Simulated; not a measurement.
# Mg8Te16, PBE: a self-consistent calculation at fixed positions

Program: an electronic-structure code (development build), plane waves with its own PAW datasets. The cell is strained, with displaced atoms. It was generated, and needn't be a real material.

## Input

Lengths are in Å, energies in eV and positions fractional. Keys for the starting density, mixing and convergence are left out.

```yaml
crystal:
  lattice:
    - [13.681436, 0.168652, -0.150524]
    - [0.084326, 7.024445, 0.034063]
    - [-0.075262, 0.034063, 7.012508]
  atoms:
    - { symbol: Mg, position: [0.99109, 0.011107, 0.999389] }
    - { symbol: Mg, position: [0.48004, 0.97395, 0.964012] }
    - { symbol: Mg, position: [0.243143, 0.966991, 0.487184] }
    - { symbol: Mg, position: [0.739081, 0.968444, 0.477932] }
    - { symbol: Mg, position: [0.236367, 0.509289, 0.971794] }
    - { symbol: Mg, position: [0.744131, 0.54601, 0.953757] }
    - { symbol: Mg, position: [0.995755, 0.521599, 0.503616] }
    - { symbol: Mg, position: [0.496217, 0.478368, 0.468236] }
    - { symbol: Te, position: [0.202354, 0.400045, 0.370892] }
    - { symbol: Te, position: [0.684706, 0.322691, 0.365665] }
    - { symbol: Te, position: [0.059063, 0.618458, 0.882136] }
    - { symbol: Te, position: [0.562258, 0.603234, 0.897048] }
    - { symbol: Te, position: [0.434123, 0.068237, 0.586066] }
    - { symbol: Te, position: [0.938053, 0.096688, 0.677759] }
    - { symbol: Te, position: [0.325379, 0.929958, 0.118195] }
    - { symbol: Te, position: [0.800274, 0.86569, 0.137612] }
    - { symbol: Te, position: [0.303392, 0.621679, 0.629228] }
    - { symbol: Te, position: [0.777885, 0.555772, 0.605788] }
    - { symbol: Te, position: [0.464815, 0.412625, 0.111813] }
    - { symbol: Te, position: [0.941889, 0.394818, 0.059716] }
    - { symbol: Te, position: [0.077751, 0.861651, 0.440331] }
    - { symbol: Te, position: [0.576094, 0.866251, 0.383941] }
    - { symbol: Te, position: [0.188457, 0.084437, 0.864557] }
    - { symbol: Te, position: [0.698413, 0.11303, 0.87999] }
kpoints:
  mp_grid: { grid: [2, 3, 3], shift: [0.5, 0.5, 0.0] }
magnetization:
  spin_polarized: false
scf:
  occupations: { method: fermi_dirac }
  lower_state_search: "off"
hamiltonian:
  pseudopotentials: { kind: paw }
  xc: pbe
basis:
  ecutwfc: 420
```

## Result

- Free energy: -127076.0182 eV per cell, -5294.8341 eV per atom (its zero depends on the PAW datasets)
- Energy extrapolated to zero smearing: -127076.0084 eV per cell
- Valence electrons: 336
- k-points at the start of the run: 9
- Spin: not polarised

Electrons near each atom are the smooth valence density's integral over a sphere (radii in Å: Mg 1.40, Te 1.40). The spheres may overlap, only waves up to 11 Å⁻¹ are summed, and the values aren't ionic charges.

| Atom | Electrons |
|---|---|
| Mg 1 | 9.08 |
| Mg 2 | 9.06 |
| Mg 3 | 9.21 |
| Mg 4 | 9.20 |
| Mg 5 | 8.93 |
| Mg 6 | 9.20 |
| Mg 7 | 8.80 |
| Mg 8 | 8.91 |
| Te 9 | 14.10 |
| Te 10 | 14.17 |
| Te 11 | 14.26 |
| Te 12 | 14.37 |
| Te 13 | 14.16 |
| Te 14 | 14.14 |
| Te 15 | 14.24 |
| Te 16 | 14.20 |
| Te 17 | 14.19 |
| Te 18 | 14.25 |
| Te 19 | 14.34 |
| Te 20 | 14.19 |
| Te 21 | 14.22 |
| Te 22 | 14.20 |
| Te 23 | 14.13 |
| Te 24 | 14.07 |

Long-wave Fourier components of the smooth valence density, as its integral over the cell times exp(-iG·r), in electrons:

| h k l | d, Å | Re | Im |
|---|---|---|---|
| 1 0 0 | 13.676 | -5.54 | 2.61 |
| 0 1 0 | 7.023 | 2.21 | 11.0 |
| 0 0 1 | 7.011 | 2.42 | 10.1 |
| 2 0 0 | 6.838 | -7.40 | -10.4 |
| 1 1 0 | 6.310 | 4.97 | -5.11 |
| 1 0 -1 | 6.295 | 2.21 | -9.82 |
| 1 -1 0 | 6.186 | -7.59 | -4.13 |
| 1 0 1 | 6.184 | 8.28 | 20.4 |
| 0 1 1 | 4.987 | -6.95 | -4.04 |
| 2 1 0 | 4.960 | 0.19 | 7.56 |
| 2 0 -1 | 4.950 | 14.2 | 6.70 |
| 0 1 -1 | 4.937 | -4.80 | -6.06 |
| 2 0 1 | 4.843 | 10.2 | 12.3 |
| 2 -1 0 | 4.840 | -10.7 | 7.54 |

This state isn't known to be the ground state.
